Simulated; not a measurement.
# BaMg2Li2Si2, PBE: a self-consistent calculation at fixed positions

Program: an electronic-structure code (development build), plane waves with its own PAW datasets. The cell matches entry 8101152 of the Crystallography Open Database, at 0.987 times its volume per atom.

## Input

Lengths are in Å, energies in eV and positions fractional. Keys for the starting density, mixing and convergence are left out.

```yaml
crystal:
  lattice:
    - [2.278846, 3.947074, 0.0]
    - [-2.278846, 3.947074, 0.0]
    - [-2.278846, 1.315688, 8.64548]
  atoms:
    - { symbol: Ba, position: [0.0, 0.0, 0.0] }
    - { symbol: Mg, position: [0.86439, 0.27122, 0.59317] }
    - { symbol: Mg, position: [0.13561, 0.72878, 0.40683] }
    - { symbol: Li, position: [0.42941, 0.14118, 0.28823] }
    - { symbol: Li, position: [0.57059, 0.85882, 0.71177] }
    - { symbol: Si, position: [0.7579, 0.4842, 0.2737] }
    - { symbol: Si, position: [0.2421, 0.5158, 0.7263] }
kpoints:
  mp_grid: { grid: [5, 5, 2], shift: [0.0, 0.0, 0.5] }
magnetization:
  spin_polarized: false
scf:
  occupations: { method: fermi_dirac }
  lower_state_search: "off"
hamiltonian:
  pseudopotentials: { kind: paw }
  xc: pbe
basis:
  ecutwfc: 420
```

## Result

- Free energy: -11480.3842 eV per cell, -1640.0549 eV per atom (its zero depends on the PAW datasets)
- Energy extrapolated to zero smearing: -11480.3644 eV per cell
- Valence electrons: 44
- k-points at the start of the run: 15
- Spin: not polarised

Electrons near each atom are the smooth valence density's integral over a sphere (radii in Å: Ba 1.40, Mg 1.40, Li 1.40, Si 1.40). The spheres may overlap, only waves up to 11 Å⁻¹ are summed, and the values aren't ionic charges.

| Atom | Electrons |
|---|---|
| Ba 1 | 7.36 |
| Mg 2 | 8.97 |
| Mg 3 | 8.97 |
| Li 4 | 2.81 |
| Li 5 | 2.81 |
| Si 6 | 3.20 |
| Si 7 | 3.20 |

Long-wave Fourier components of the smooth valence density, as its integral over the cell times exp(-iG·r), in electrons:

| h k l | d, Å | Re | Im |
|---|---|---|---|
| 0 0 1 | 8.646 | -9.54 | 0.00 |
| 0 0 2 | 4.323 | 3.45 | 0.00 |
| 0 1 1 | 3.902 | 11.8 | 0.00 |
| 1 0 0 | 3.902 | 11.8 | 0.00 |
| 1 1 0 | 3.902 | 11.8 | 0.00 |
| 0 1 0 | 3.776 | 1.63 | 0.00 |
| 1 0 -1 | 3.776 | 1.63 | 0.00 |
| 1 1 1 | 3.776 | 1.63 | 0.00 |
| 0 1 2 | 3.372 | -8.02 | 0.00 |
| 1 0 1 | 3.372 | -8.03 | 0.00 |
| 1 1 -1 | 3.372 | -8.03 | 0.00 |
| 0 1 -1 | 3.141 | 0.30 | 0.00 |
| 1 0 -2 | 3.141 | 0.29 | 0.00 |
| 1 1 2 | 3.141 | 0.29 | 0.00 |

This state isn't known to be the ground state.
